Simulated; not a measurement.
# La2O2Se, PBE: a self-consistent calculation at fixed positions

Program: an electronic-structure code (development build), plane waves with its own PAW datasets. The cell matches entry 2310832 of the Crystallography Open Database, at 1.016 times its volume per atom.

## Input

Lengths are in Å, energies in eV and positions fractional. Keys for the starting density, mixing and convergence are left out.

```yaml
crystal:
  lattice:
    - [2.046083, 3.543916, 0.0]
    - [-2.046083, 3.543916, 0.0]
    - [0.0, 0.0, 7.162798]
  atoms:
    - { symbol: La, position: [0.3333, 0.3334, 0.29] }
    - { symbol: La, position: [0.6667, 0.6666, 0.71] }
    - { symbol: O, position: [0.3333, 0.3334, 0.62] }
    - { symbol: O, position: [0.6667, 0.6666, 0.38] }
    - { symbol: Se, position: [0.0, 0.0, 0.0] }
kpoints:
  mp_grid: { grid: [5, 5, 3], shift: [0.0, 0.0, 0.0] }
magnetization:
  spin_polarized: false
scf:
  occupations: { method: fermi_dirac }
  lower_state_search: "off"
hamiltonian:
  pseudopotentials: { kind: paw }
  xc: pbe
basis:
  ecutwfc: 420
```

## Result

- Free energy: -19114.6664 eV per cell, -3822.9333 eV per atom (its zero depends on the PAW datasets)
- Energy extrapolated to zero smearing: -19114.6664 eV per cell
- Valence electrons: 50
- k-points at the start of the run: 24
- Spin: not polarised

Electrons near each atom are the smooth valence density's integral over a sphere (radii in Å: La 1.40, O 0.95, Se 1.40). The spheres may overlap, only waves up to 11 Å⁻¹ are summed, and the values aren't ionic charges.

| Atom | Electrons |
|---|---|
| La 1 | 8.25 |
| La 2 | 8.25 |
| O 3 | 5.67 |
| O 4 | 5.67 |
| Se 5 | 15.13 |

Long-wave Fourier components of the smooth valence density, as its integral over the cell times exp(-iG·r), in electrons:

| h k l | d, Å | Re | Im |
|---|---|---|---|
| 0 0 1 | 7.163 | 2.10 | 0.00 |
| 0 0 2 | 3.581 | 3.65 | 0.00 |
| 0 1 0 | 3.544 | 1.81 | 0.00 |
| 1 1 0 | 3.544 | 1.82 | 0.00 |
| 1 0 0 | 3.544 | 1.82 | 0.00 |
| 0 1 1 | 3.176 | 14.2 | 0.00 |
| 0 1 -1 | 3.176 | 17.8 | 0.00 |
| 1 1 1 | 3.176 | 17.8 | 0.00 |
| 1 1 -1 | 3.176 | 14.2 | 0.00 |
| 1 0 1 | 3.176 | 14.2 | 0.00 |
| 1 0 -1 | 3.176 | 17.8 | 0.00 |
| 0 1 2 | 2.519 | 7.40 | 0.00 |
| 0 1 -2 | 2.519 | 16.3 | 0.00 |
| 1 0 2 | 2.519 | 7.39 | 0.00 |

This state isn't known to be the ground state.
